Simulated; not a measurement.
# RbPtF3, a composed functional: a self-consistent calculation at fixed positions

Program: an electronic-structure code (development build), plane waves with its own PAW datasets. The cell is a known structure type with other elements put in, then strained and with its atoms displaced. It was generated, and needn't be a real material.

## Input

Lengths are in Å, energies in eV and positions fractional. Keys for the starting density, mixing and convergence are left out.

```yaml
crystal:
  lattice:
    - [4.220426, 0.002698, 0.113338]
    - [0.002698, 4.441127, 0.017439]
    - [0.113338, 0.017439, 4.331579]
  atoms:
    - { symbol: Rb, position: [0.003778, 0.998597, 0.042412] }
    - { symbol: Pt, position: [0.518359, 0.478016, 0.481818] }
    - { symbol: F, position: [0.959847, 0.55261, 0.53744] }
    - { symbol: F, position: [0.448061, 0.021725, 0.492904] }
    - { symbol: F, position: [0.547273, 0.513779, 0.048564] }
kpoints:
  mp_grid: { grid: [4, 4, 4], shift: [0.5, 0.0, 0.0] }
magnetization:
  spin_polarized: false
scf:
  occupations: { method: fermi_dirac }
  lower_state_search: "off"
hamiltonian:
  pseudopotentials: { kind: paw }
  xc: { exchange: { pbe: 0.63, rpbe: 0.37 }, correlation: pbe }
basis:
  ecutwfc: 420
```

## Result

- Free energy: -18223.3487 eV per cell, -3644.6697 eV per atom (its zero depends on the PAW datasets)
- Energy extrapolated to zero smearing: -18223.3086 eV per cell
- Valence electrons: 48
- k-points at the start of the run: 32
- Spin: not polarised

Electrons near each atom are the smooth valence density's integral over a sphere (radii in Å: Rb 1.40, Pt 1.40, F 0.96). The spheres may overlap, only waves up to 11 Å⁻¹ are summed, and the values aren't ionic charges.

| Atom | Electrons |
|---|---|
| Rb 1 | 7.47 |
| Pt 2 | 17.20 |
| F 3 | 6.74 |
| F 4 | 6.69 |
| F 5 | 6.76 |

Long-wave Fourier components of the smooth valence density, as its integral over the cell times exp(-iG·r), in electrons:

| h k l | d, Å | Re | Im |
|---|---|---|---|
| 0 1 0 | 4.441 | -13.7 | -0.11 |
| 0 0 1 | 4.327 | -14.4 | -3.81 |
| 1 0 0 | 4.216 | -13.5 | 2.78 |
| 0 1 1 | 3.111 | 9.00 | 1.29 |
| 1 0 1 | 3.103 | 10.4 | 3.84 |
| 0 1 -1 | 3.087 | 9.89 | 0.73 |
| 1 1 0 | 3.059 | 9.48 | -2.49 |
| 1 -1 0 | 3.056 | 10.7 | -9.53 |
| 1 0 -1 | 2.943 | 9.30 | -2.48 |
| 1 1 1 | 2.551 | 7.33 | -5.71 |
| 1 -1 1 | 2.536 | 7.30 | 1.96 |
| 1 -1 -1 | 2.458 | 7.31 | 9.75 |
| 1 1 -1 | 2.448 | 8.44 | 2.61 |
| 0 2 0 | 2.220 | 21.8 | -2.51 |

This state isn't known to be the ground state.
